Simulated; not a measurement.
# Pt4Ge4, a composed functional: a self-consistent calculation at fixed positions

Program: an electronic-structure code (development build), plane waves with its own PAW datasets. The cell matches entry 2107071 of the Crystallography Open Database, at 1.040 times its volume per atom.

## Input

Lengths are in Å, energies in eV and positions fractional. Keys for the starting density, mixing and convergence are left out.

```yaml
crystal:
  lattice:
    - [5.7932771, 0.0, 0.0]
    - [0.0, 3.74501582, 0.0]
    - [0.0, 0.0, 6.16301764]
  atoms:
    - { symbol: Pt, position: [0.9995, 0.25, 0.1908] }
    - { symbol: Pt, position: [0.5005, 0.75, 0.6908] }
    - { symbol: Pt, position: [0.4995, 0.25, 0.3092] }
    - { symbol: Pt, position: [0.0005, 0.75, 0.8092] }
    - { symbol: Ge, position: [0.185, 0.25, 0.59] }
    - { symbol: Ge, position: [0.315, 0.75, 0.09] }
    - { symbol: Ge, position: [0.685, 0.25, 0.91] }
    - { symbol: Ge, position: [0.815, 0.75, 0.41] }
kpoints:
  mp_grid: { grid: [3, 5, 3], shift: [0.0, 0.5, 0.0] }
magnetization:
  spin_polarized: false
scf:
  occupations: { method: fermi_dirac }
  lower_state_search: "off"
hamiltonian:
  pseudopotentials: { kind: paw }
  xc: { exchange: r2scan, correlation: pbesol }
basis:
  ecutwfc: 500
```

## Result

- Free energy: -67438.0083 eV per cell, -8429.7510 eV per atom (its zero depends on the PAW datasets)
- Energy extrapolated to zero smearing: -67437.9729 eV per cell
- Valence electrons: 128
- k-points at the start of the run: 12
- Spin: not polarised

Electrons near each atom are the smooth valence density's integral over a sphere (radii in Å: Pt 1.40, Ge 1.40). The spheres may overlap, only waves up to 11 Å⁻¹ are summed, and the values aren't ionic charges.

| Atom | Electrons |
|---|---|
| Pt 1 | 17.17 |
| Pt 2 | 17.17 |
| Pt 3 | 17.17 |
| Pt 4 | 17.17 |
| Ge 5 | 13.11 |
| Ge 6 | 13.11 |
| Ge 7 | 13.11 |
| Ge 8 | 13.11 |

Long-wave Fourier components of the smooth valence density, as its integral over the cell times exp(-iG·r), in electrons:

| h k l | d, Å | Re | Im |
|---|---|---|---|
| 1 0 1 | 4.221 | 4.90 | 0.00 |
| 1 0 -1 | 4.221 | 4.90 | 0.00 |
| 0 1 1 | 3.200 | -21.5 | 0.00 |
| 0 1 -1 | 3.200 | 21.5 | 0.00 |
| 0 0 2 | 3.082 | -16.3 | 0.00 |
| 2 0 0 | 2.897 | 16.3 | 0.00 |
| 1 1 1 | 2.801 | 28.7 | 0.00 |
| 1 1 -1 | 2.801 | 28.7 | 0.00 |
| 1 -1 1 | 2.801 | -28.7 | 0.00 |
| 1 -1 -1 | 2.801 | -28.7 | 0.00 |
| 1 0 2 | 2.721 | -30.1 | 0.00 |
| 1 0 -2 | 2.721 | 30.1 | 0.00 |
| 2 0 1 | 2.622 | 14.2 | 0.00 |
| 2 0 -1 | 2.622 | -14.2 | 0.00 |

This state isn't known to be the ground state.
